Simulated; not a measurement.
# SrB5, PBE: a self-consistent calculation at fixed positions

Program: an electronic-structure code (development build), plane waves with its own PAW datasets. The cell is a crystal's, with a point defect. It was generated, and needn't be a real material.

## Input

Lengths are in Å, energies in eV and positions fractional. Keys for the starting density, mixing and convergence are left out.

```yaml
crystal:
  lattice:
    - [4.226408, 0.038991, -0.016527]
    - [0.038991, 4.188686, 0.009404]
    - [-0.016527, 0.009404, 4.179683]
  atoms:
    - { symbol: Sr, position: [0.044494, 0.993858, 0.977093] }
    - { symbol: B, position: [0.232687, 0.537084, 0.417079] }
    - { symbol: B, position: [0.515913, 0.17106, 0.539889] }
    - { symbol: B, position: [0.531081, 0.831996, 0.470079] }
    - { symbol: B, position: [0.51706, 0.508693, 0.204422] }
    - { symbol: B, position: [0.484889, 0.485908, 0.790335] }
kpoints:
  mp_grid: { grid: [4, 4, 4], shift: [0.5, 0.0, 0.5] }
magnetization:
  spin_polarized: false
scf:
  occupations: { method: fermi_dirac }
  lower_state_search: "off"
hamiltonian:
  pseudopotentials: { kind: paw }
  xc: pbe
basis:
  ecutwfc: 420
```

## Result

- Free energy: -4321.7479 eV per cell, -720.2913 eV per atom (its zero depends on the PAW datasets)
- Energy extrapolated to zero smearing: -4321.7201 eV per cell
- Valence electrons: 25
- k-points at the start of the run: 32
- Spin: not polarised

Electrons near each atom are the smooth valence density's integral over a sphere (radii in Å: Sr 1.40, B 1.15). The spheres may overlap, only waves up to 11 Å⁻¹ are summed, and the values aren't ionic charges.

| Atom | Electrons |
|---|---|
| Sr 1 | 8.09 |
| B 2 | 3.18 |
| B 3 | 3.40 |
| B 4 | 3.42 |
| B 5 | 3.37 |
| B 6 | 3.08 |

Long-wave Fourier components of the smooth valence density, as its integral over the cell times exp(-iG·r), in electrons:

| h k l | d, Å | Re | Im |
|---|---|---|---|
| 1 0 0 | 4.226 | -1.75 | -3.20 |
| 0 1 0 | 4.188 | 2.39 | 0.64 |
| 0 0 1 | 4.180 | 1.66 | 0.05 |
| 1 1 0 | 3.003 | 5.90 | 0.60 |
| 1 0 -1 | 2.983 | 6.43 | -0.91 |
| 0 1 1 | 2.965 | 4.41 | 1.29 |
| 1 0 1 | 2.960 | 5.87 | -0.02 |
| 0 1 -1 | 2.952 | 2.52 | -1.51 |
| 1 -1 0 | 2.947 | 5.25 | -0.03 |
| 1 1 -1 | 2.441 | 4.88 | -2.19 |
| 1 1 1 | 2.436 | 4.69 | -1.26 |
| 1 -1 -1 | 2.419 | 3.90 | -2.31 |
| 1 -1 1 | 2.399 | 5.80 | -1.44 |
| 2 0 0 | 2.113 | 4.17 | -1.67 |

This state isn't known to be the ground state.
